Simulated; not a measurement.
# Sb3, HSE06 with spin-orbit coupling: a self-consistent calculation at fixed positions

Program: an electronic-structure code (development build), plane waves with its own PAW datasets. The cell is a known structure type with other elements put in, then strained and with its atoms displaced. It was generated, and needn't be a real material.

## Input

Lengths are in Å, energies in eV and positions fractional. Keys for the starting density, mixing and convergence are left out.

```yaml
crystal:
  lattice:
    - [4.972613, -0.038499, 0.025834]
    - [-2.519648, 4.369159, -0.01716]
    - [0.021359, -0.004051, 4.152984]
  atoms:
    - { symbol: Sb, position: [0.308635, 0.633737, 0.511102] }
    - { symbol: Sb, position: [0.645812, 0.292613, 0.479488] }
    - { symbol: Sb, position: [0.053168, 0.002234, 0.99103] }
kpoints:
  mp_grid: { grid: [3, 3, 3], shift: [0, 0, 0] }
magnetization:
  noncollinear: true
  spin_orbit: true
scf:
  occupations: { method: cold, width: 0.0121 }
hamiltonian:
  pseudopotentials: { kind: paw_fr }
  xc: hse06
basis:
  ecutwfc: 420
```

## Result

The hybrid ran on the mesh above. Its free energy and density were then corrected to a 4×4×4 mesh, by adding the change that a PBE run showed between the two meshes.

- Free energy: -19458.5507 eV per cell, -6486.1836 eV per atom (its zero depends on the PAW datasets)
- Valence electrons: 45
- k-points at the start of the run: 14
- Spin: spinor wavefunctions, with every site's spin moment under 0.01 μB

Electrons near each atom are the smooth valence density's integral over a sphere (radii in Å: Sb 1.40). The spheres may overlap, only waves up to 11 Å⁻¹ are summed, and the values aren't ionic charges.

| Atom | Electrons |
|---|---|
| Sb 1 | 13.00 |
| Sb 2 | 13.00 |
| Sb 3 | 12.87 |

Long-wave Fourier components of the smooth valence density, as its integral over the cell times exp(-iG·r), in electrons:

| h k l | d, Å | Re | Im |
|---|---|---|---|
| 0 1 0 | 4.349 | 0.76 | -2.62 |
| 1 -1 0 | 4.346 | -1.23 | -2.48 |
| 1 0 0 | 4.288 | -0.28 | -5.27 |
| 0 0 1 | 4.153 | -10.8 | -0.02 |
| 1 -1 1 | 3.017 | 16.4 | -2.77 |
| 0 1 -1 | 3.006 | 18.5 | 1.37 |
| 0 1 1 | 3.001 | 15.4 | 2.14 |
| 1 0 1 | 2.995 | 18.4 | -0.68 |
| 1 -1 -1 | 2.987 | 18.8 | -4.49 |
| 1 0 -1 | 2.971 | 15.1 | -2.55 |
| 1 -2 0 | 2.522 | 21.4 | -6.98 |
| 1 1 0 | 2.488 | 20.8 | 2.93 |
| 2 -1 0 | 2.486 | 20.7 | -3.67 |
| 0 2 0 | 2.175 | 0.29 | -3.26 |

This state isn't known to be the ground state.
